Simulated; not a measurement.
# CeKIr2, HSE06: a self-consistent calculation at fixed positions

Program: an electronic-structure code (development build), plane waves with its own PAW datasets. The cell is a known structure type with other elements put in, at an estimated volume. It was generated, and needn't be a real material.

## Input

Lengths are in Å, energies in eV and positions fractional. Keys for the starting density, mixing and convergence are left out.

```yaml
crystal:
  lattice:
    - [4.124553, 0.0, 0.0]
    - [-2.062277, 3.571971, 0.0]
    - [-2.062277, 1.190657, 7.488115]
  atoms:
    - { symbol: Ce, position: [0.0, 0.0, 0.0], spin: 1.0 }
    - { symbol: K, position: [0.5, 0.5, 0.5] }
    - { symbol: Ir, position: [0.26396, 0.73604, 0.79188], spin: 1.0 }
    - { symbol: Ir, position: [0.73604, 0.26396, 0.20812], spin: 1.0 }
kpoints:
  mp_grid: { grid: [5, 5, 3], shift: [0, 0, 0] }
magnetization:
  spin_polarized: true
scf:
  occupations: { method: fermi_dirac }
hamiltonian:
  pseudopotentials: { kind: paw }
  xc: hse06
basis:
  ecutwfc: 420
```

## Result

- Free energy: -31988.9017 eV per cell, -7997.2254 eV per atom (its zero depends on the PAW datasets)
- Energy extrapolated to zero smearing: -31988.8741 eV per cell
- Valence electrons: 55
- k-points at the start of the run: 24
- Spin: collinear
- Total spin moment of the cell: about 1.0 μB

Electrons near each atom are the smooth valence density's integral over a sphere (radii in Å: Ce 1.40, K 1.40, Ir 1.40). The spheres may overlap, only waves up to 11 Å⁻¹ are summed, and the values aren't ionic charges. The spin moments are the program's own, from other spheres that don't overlap.

| Atom | Electrons | Spin moment, μB |
|---|---|---|
| Ce 1 | 9.38 | -0.19 |
| K 2 | 7.89 | 0.01 |
| Ir 3 | 15.91 | 0.57 |
| Ir 4 | 15.91 | 0.57 |

Long-wave Fourier components of the smooth valence density, as its integral over the cell times exp(-iG·r), in electrons:

| h k l | d, Å | Re | Im |
|---|---|---|---|
| 0 0 1 | 7.488 | 10.3 | 0.00 |
| 0 0 2 | 3.744 | -8.66 | 0.00 |
| 0 1 0 | 3.528 | -2.14 | 0.00 |
| 1 0 0 | 3.528 | -2.14 | 0.00 |
| 1 -1 -1 | 3.528 | -2.07 | 0.00 |
| 0 1 1 | 3.404 | -11.0 | 0.00 |
| 1 0 -1 | 3.404 | -11.0 | 0.00 |
| 1 -1 0 | 3.404 | -11.1 | 0.00 |
| 0 1 -1 | 3.014 | 28.5 | 0.00 |
| 1 0 1 | 3.014 | 28.5 | 0.00 |
| 1 -1 -2 | 3.014 | 28.3 | 0.00 |
| 0 1 2 | 2.796 | -8.85 | 0.00 |
| 1 0 -2 | 2.796 | -8.85 | 0.00 |
| 1 -1 1 | 2.796 | -8.86 | 0.00 |

This state isn't known to be the ground state. A hybrid can settle in a wrong state on a partly filled d or f shell, so these values are doubtful.
